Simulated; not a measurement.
# V2Ge2O6, r2SCAN +U: a self-consistent calculation at fixed positions

Program: an electronic-structure code (development build), plane waves with its own PAW datasets. The cell is a known structure type with other elements put in, at an estimated volume. It was generated, and needn't be a real material.

## Input

Lengths are in Å, energies in eV and positions fractional. Keys for the starting density, mixing and convergence are left out.

```yaml
crystal:
  lattice:
    - [4.86731323, 0.0, 0.0]
    - [-2.43365712, 4.21522371, 0.0]
    - [-2.43365712, 1.40507457, 4.99583842]
  atoms:
    - { symbol: V, position: [0.0, 0.0, 0.0] }
    - { symbol: V, position: [0.5, 0.5, 0.5] }
    - { symbol: Ge, position: [0.25, 0.75, 0.75] }
    - { symbol: Ge, position: [0.75, 0.25, 0.25] }
    - { symbol: O, position: [0.94095, 0.75, 0.75] }
    - { symbol: O, position: [0.25, 0.44095, 0.75] }
    - { symbol: O, position: [0.55905, 0.05905, 0.75] }
    - { symbol: O, position: [0.05905, 0.25, 0.25] }
    - { symbol: O, position: [0.75, 0.55905, 0.25] }
    - { symbol: O, position: [0.44095, 0.94095, 0.25] }
kpoints:
  mp_grid: { grid: [5, 5, 4], shift: [0.0, 0.0, 0.0] }
magnetization:
  spin_polarized: false
scf:
  occupations: { method: fermi_dirac }
  lower_state_search: "off"
hamiltonian:
  pseudopotentials: { kind: paw }
  xc: r2scan
  hubbard:
    projectors: all-electron-ortho-atomic
    sites: [{ species: V, l: d, u_eff: 4.65 }]
basis:
  ecutwfc: 500
```

## Result

- Free energy: -17836.1953 eV per cell, -1783.6195 eV per atom (its zero depends on the PAW datasets)
- Energy extrapolated to zero smearing: -17836.0586 eV per cell
- Valence electrons: 90
- k-points at the start of the run: 33
- Spin: not polarised

Electrons near each atom are the smooth valence density's integral over a sphere (radii in Å: V 1.40, Ge 1.40, O 0.95). The spheres may overlap, only waves up to 11 Å⁻¹ are summed, and the values aren't ionic charges.

| Atom | Electrons |
|---|---|
| V 1 | 12.45 |
| V 2 | 12.45 |
| Ge 3 | 17.61 |
| Ge 4 | 17.61 |
| O 5 | 6.09 |
| O 6 | 6.09 |
| O 7 | 6.09 |
| O 8 | 6.09 |
| O 9 | 6.09 |
| O 10 | 6.09 |

Eigenvalues of the Hubbard occupation matrices (for one spin):

- V 1 3d: 0.04 0.12 0.12 0.76 0.76
- V 2 3d: 0.04 0.12 0.12 0.76 0.76

Long-wave Fourier components of the smooth valence density, as its integral over the cell times exp(-iG·r), in electrons:

| h k l | d, Å | Re | Im |
|---|---|---|---|
| 0 1 1 | 3.674 | -4.77 | 0.00 |
| 1 0 -1 | 3.674 | -4.77 | 0.00 |
| 1 -1 0 | 3.674 | -4.77 | 0.00 |
| 1 0 1 | 2.800 | 36.8 | 0.00 |
| 0 1 -1 | 2.800 | 36.8 | 0.00 |
| 1 -1 -2 | 2.800 | 36.8 | 0.00 |
| 0 0 2 | 2.498 | -26.5 | 0.00 |
| 1 1 0 | 2.434 | 19.4 | 0.00 |
| 1 -2 -1 | 2.434 | 19.4 | 0.00 |
| 2 -1 -1 | 2.434 | 19.4 | 0.00 |
| 1 1 1 | 2.188 | -17.6 | 0.00 |
| 1 1 -1 | 2.188 | 17.6 | 0.00 |
| 1 -2 0 | 2.188 | -17.6 | 0.00 |
| 1 -2 -2 | 2.188 | 17.6 | 0.00 |

A later search on this cell and these settings reached a state 65 meV per atom lower, so the state above isn't the ground state.
